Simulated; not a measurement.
# C2Cu4Br6, PBE: a self-consistent calculation at fixed positions

Program: an electronic-structure code (development build), plane waves with its own PAW datasets. The cell is a known structure type with other elements put in, then strained and with its atoms displaced. It was generated, and needn't be a real material.

## Input

Lengths are in Å, energies in eV and positions fractional. Keys for the starting density, mixing and convergence are left out.

```yaml
crystal:
  lattice:
    - [4.538379, 5.875748, 0.069394]
    - [4.242656, -5.639337, 0.107499]
    - [-0.104172, 0.017939, -5.231219]
  atoms:
    - { symbol: C, position: [0.684889, 0.312623, 0.77518] }
    - { symbol: C, position: [0.33378, 0.679928, 0.251687] }
    - { symbol: Cu, position: [0.854805, 0.841845, 0.977619] }
    - { symbol: Cu, position: [0.17076, 0.163901, 0.471358] }
    - { symbol: Cu, position: [0.156272, 0.147505, 0.016301] }
    - { symbol: Cu, position: [0.848097, 0.853903, 0.508659] }
    - { symbol: Br, position: [0.124408, 0.893721, 0.772923] }
    - { symbol: Br, position: [0.894832, 0.145646, 0.258625] }
    - { symbol: Br, position: [0.580874, 0.825832, 0.726104] }
    - { symbol: Br, position: [0.40286, 0.167198, 0.239052] }
    - { symbol: Br, position: [0.8282, 0.58377, 0.25648] }
    - { symbol: Br, position: [0.16386, 0.405959, 0.736319] }
kpoints:
  mp_grid: { grid: [3, 3, 4], shift: [0.5, 0.0, 0.0] }
magnetization:
  spin_polarized: false
scf:
  occupations: { method: fermi_dirac }
  lower_state_search: "off"
hamiltonian:
  pseudopotentials: { kind: paw }
  xc: pbe
basis:
  ecutwfc: 420
```

## Result

- Free energy: -43686.3916 eV per cell, -3640.5326 eV per atom (its zero depends on the PAW datasets)
- Energy extrapolated to zero smearing: -43686.1694 eV per cell
- Valence electrons: 126
- k-points at the start of the run: 19
- Spin: not polarised

Electrons near each atom are the smooth valence density's integral over a sphere (radii in Å: C 1.06, Cu 1.40, Br 1.40). The spheres may overlap, only waves up to 11 Å⁻¹ are summed, and the values aren't ionic charges.

| Atom | Electrons |
|---|---|
| C 1 | 2.84 |
| C 2 | 2.84 |
| Cu 3 | 18.90 |
| Cu 4 | 19.30 |
| Cu 5 | 19.43 |
| Cu 6 | 18.96 |
| Br 7 | 6.49 |
| Br 8 | 6.29 |
| Br 9 | 6.08 |
| Br 10 | 6.42 |
| Br 11 | 6.16 |
| Br 12 | 6.23 |

Long-wave Fourier components of the smooth valence density, as its integral over the cell times exp(-iG·r), in electrons:

| h k l | d, Å | Re | Im |
|---|---|---|---|
| 1 0 0 | 7.157 | 41.4 | -2.57 |
| 0 1 0 | 6.802 | 41.4 | -1.71 |
| 1 -1 0 | 5.751 | 67.2 | -2.08 |
| 0 0 1 | 5.228 | -0.10 | -1.64 |
| 1 1 0 | 4.383 | -25.5 | -1.35 |
| 1 0 -1 | 4.279 | 4.73 | 0.09 |
| 0 1 -1 | 4.220 | 11.4 | 0.68 |
| 1 0 1 | 4.167 | -0.86 | -0.89 |
| 0 1 1 | 4.074 | -9.33 | 0.89 |
| 1 -1 1 | 3.885 | -4.47 | -5.66 |
| 1 -1 -1 | 3.853 | 3.96 | -2.87 |
| 2 -1 0 | 3.583 | 36.3 | -3.81 |
| 2 0 0 | 3.579 | -26.0 | 2.67 |
| 1 -2 0 | 3.447 | 37.8 | -1.95 |

This state isn't known to be the ground state.
